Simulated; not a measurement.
# Ba8Ge4Ga4N4, a composed functional: a self-consistent calculation at fixed positions

Program: an electronic-structure code (development build), plane waves with its own PAW datasets. The cell is strained, with displaced atoms. It was generated, and needn't be a real material.

## Input

Lengths are in Å, energies in eV and positions fractional. Keys for the starting density, mixing and convergence are left out.

```yaml
crystal:
  lattice:
    - [7.276305, 0.075548, -0.004044]
    - [0.087752, 8.401509, -0.022804]
    - [-3.028613, -0.055264, 8.723715]
  atoms:
    - { symbol: Ba, position: [0.797015, 0.123056, 0.039016] }
    - { symbol: Ba, position: [0.800237, 0.630911, 0.036398] }
    - { symbol: Ba, position: [0.206732, 0.379584, 0.957929] }
    - { symbol: Ba, position: [0.19899, 0.869554, 0.962235] }
    - { symbol: Ba, position: [0.817574, 0.129285, 0.622842] }
    - { symbol: Ba, position: [0.810439, 0.624509, 0.616503] }
    - { symbol: Ba, position: [0.192234, 0.377151, 0.383193] }
    - { symbol: Ba, position: [0.186647, 0.87427, 0.377329] }
    - { symbol: Ge, position: [0.337306, 0.127023, 0.712205] }
    - { symbol: Ge, position: [0.343584, 0.624611, 0.707323] }
    - { symbol: Ge, position: [0.658795, 0.374475, 0.296466] }
    - { symbol: Ge, position: [0.652262, 0.872692, 0.295035] }
    - { symbol: Ga, position: [0.458734, 0.128454, 0.248088] }
    - { symbol: Ga, position: [0.455153, 0.619612, 0.243932] }
    - { symbol: Ga, position: [0.534158, 0.374688, 0.75338] }
    - { symbol: Ga, position: [0.545578, 0.86937, 0.753095] }
    - { symbol: "N", position: [0.185791, 0.127355, 0.178034] }
    - { symbol: "N", position: [0.182588, 0.623654, 0.179063] }
    - { symbol: "N", position: [0.812937, 0.369027, 0.825929] }
    - { symbol: "N", position: [0.816792, 0.872058, 0.829329] }
kpoints:
  mp_grid: { grid: [3, 2, 2], shift: [0.0, 0.5, 0.0] }
magnetization:
  spin_polarized: false
scf:
  occupations: { method: gaussian, width: 0.0105 }
  lower_state_search: "off"
hamiltonian:
  pseudopotentials: { kind: paw }
  xc: { exchange: { slater: 0.38, rpw86: 0.62 }, correlation: pbe }
basis:
  ecutwfc: 420
```

## Result

- Free energy: -80819.3588 eV per cell, -4040.9679 eV per atom (its zero depends on the PAW datasets)
- Energy extrapolated to zero smearing: -80819.3588 eV per cell
- Valence electrons: 208
- k-points at the start of the run: 6
- Spin: not polarised

Electrons near each atom are the smooth valence density's integral over a sphere (radii in Å: Ba 1.40, Ge 1.40, Ga 1.40, N 1.02). The spheres may overlap, only waves up to 11 Å⁻¹ are summed, and the values aren't ionic charges.

| Atom | Electrons |
|---|---|
| Ba 1 | 7.37 |
| Ba 2 | 7.38 |
| Ba 3 | 7.37 |
| Ba 4 | 7.38 |
| Ba 5 | 7.35 |
| Ba 6 | 7.35 |
| Ba 7 | 7.36 |
| Ba 8 | 7.36 |
| Ge 9 | 12.92 |
| Ge 10 | 12.97 |
| Ge 11 | 12.95 |
| Ge 12 | 12.93 |
| Ga 13 | 12.42 |
| Ga 14 | 12.44 |
| Ga 15 | 12.38 |
| Ga 16 | 12.42 |
| N 17 | 4.72 |
| N 18 | 4.75 |
| N 19 | 4.70 |
| N 20 | 4.75 |

Long-wave Fourier components of the smooth valence density, as its integral over the cell times exp(-iG·r), in electrons:

| h k l | d, Å | Re | Im |
|---|---|---|---|
| 0 0 1 | 8.722 | 3.98 | 0.29 |
| 0 1 0 | 8.400 | -1.40 | 0.21 |
| 1 0 0 | 6.872 | -45.9 | -0.98 |
| 1 0 -1 | 6.542 | 8.91 | -0.64 |
| 0 1 -1 | 6.067 | 0.52 | 0.74 |
| 0 1 1 | 6.034 | 0.75 | 0.53 |
| 1 1 0 | 5.366 | 0.61 | 1.30 |
| 1 -1 0 | 5.273 | 1.95 | 0.75 |
| 1 1 -1 | 5.215 | -0.42 | 1.55 |
| 1 -1 -1 | 5.109 | 1.23 | -1.68 |
| 1 0 1 | 4.699 | 12.3 | 0.10 |
| 1 0 -2 | 4.392 | 67.6 | 2.89 |
| 0 0 2 | 4.361 | -71.0 | 1.88 |
| 0 2 0 | 4.200 | -2.24 | -0.01 |

This state isn't known to be the ground state.
